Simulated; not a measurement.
# Co4Ga4Dy4, a composed functional +U: a self-consistent calculation at fixed positions

Program: an electronic-structure code (development build), plane waves with its own PAW datasets. The cell is a known structure type with other elements put in, at an estimated volume. It was generated, and needn't be a real material.

## Input

Lengths are in Å, energies in eV and positions fractional. Keys for the starting density, mixing and convergence are left out.

```yaml
crystal:
  lattice:
    - [6.859648, 0.0, 0.0]
    - [0.0, 4.357736, 0.0]
    - [0.0, 0.0, 7.164478]
  atoms:
    - { symbol: Co, position: [0.161, 0.25, 0.561] }
    - { symbol: Co, position: [0.339, 0.75, 0.061] }
    - { symbol: Co, position: [0.661, 0.25, 0.939] }
    - { symbol: Co, position: [0.839, 0.75, 0.439] }
    - { symbol: Ga, position: [0.83, 0.25, 0.574] }
    - { symbol: Ga, position: [0.67, 0.75, 0.074] }
    - { symbol: Ga, position: [0.33, 0.25, 0.926] }
    - { symbol: Ga, position: [0.17, 0.75, 0.426] }
    - { symbol: Dy, position: [0.026, 0.25, 0.206] }
    - { symbol: Dy, position: [0.474, 0.75, 0.706] }
    - { symbol: Dy, position: [0.526, 0.25, 0.294] }
    - { symbol: Dy, position: [0.974, 0.75, 0.794] }
kpoints:
  mp_grid: { grid: [3, 4, 3], shift: [0.5, 0.5, 0.0] }
magnetization:
  spin_polarized: false
scf:
  occupations: { method: fermi_dirac }
hamiltonian:
  pseudopotentials: { kind: paw }
  xc: { exchange: r2scan, correlation: pbe }
  hubbard:
    projectors: all-electron-ortho-atomic
    sites: [{ species: Co, l: d, u_eff: 2.74 }]
basis:
  ecutwfc: 500
```

## Result

- Free energy: -78123.5673 eV per cell, -6510.2973 eV per atom (its zero depends on the PAW datasets)
- Energy extrapolated to zero smearing: -78122.9643 eV per cell
- Valence electrons: 200
- k-points at the start of the run: 18 (the crystal's symmetry wasn't imposed)
- Spin: not polarised

Electrons near each atom are the smooth valence density's integral over a sphere (radii in Å: Co 1.39, Ga 1.40, Dy 1.40). The spheres may overlap, only waves up to 11 Å⁻¹ are summed, and the values aren't ionic charges.

| Atom | Electrons |
|---|---|
| Co 1 | 16.90 |
| Co 2 | 16.90 |
| Co 3 | 16.90 |
| Co 4 | 16.90 |
| Ga 5 | 12.44 |
| Ga 6 | 12.44 |
| Ga 7 | 12.44 |
| Ga 8 | 12.44 |
| Dy 9 | 17.85 |
| Dy 10 | 17.85 |
| Dy 11 | 17.85 |
| Dy 12 | 17.85 |

Eigenvalues of the Hubbard occupation matrices (for one spin):

- Co 1 3d: 0.73 0.77 0.83 0.84 0.86
- Co 2 3d: 0.73 0.77 0.83 0.84 0.86
- Co 3 3d: 0.73 0.77 0.83 0.84 0.86
- Co 4 3d: 0.73 0.77 0.83 0.84 0.86

Long-wave Fourier components of the smooth valence density, as its integral over the cell times exp(-iG·r), in electrons:

| h k l | d, Å | Re | Im |
|---|---|---|---|
| 1 0 1 | 4.955 | -31.6 | 0.00 |
| 1 0 -1 | 4.955 | -31.6 | 0.00 |
| 0 1 1 | 3.723 | -16.4 | 0.00 |
| 0 1 -1 | 3.723 | 16.4 | 0.00 |
| 1 1 0 | 3.678 | 0.02 | 0.00 |
| 1 -1 0 | 3.678 | 0.02 | 0.00 |
| 0 0 2 | 3.582 | 15.5 | 0.00 |
| 2 0 0 | 3.430 | 7.26 | 0.00 |
| 1 1 1 | 3.272 | 9.46 | 0.00 |
| 1 1 -1 | 3.272 | 9.45 | 0.00 |
| 1 -1 1 | 3.272 | -9.45 | 0.00 |
| 1 -1 -1 | 3.272 | -9.46 | 0.00 |
| 1 0 2 | 3.175 | -8.83 | 0.00 |
| 1 0 -2 | 3.175 | 8.83 | 0.00 |

This state isn't known to be the ground state.
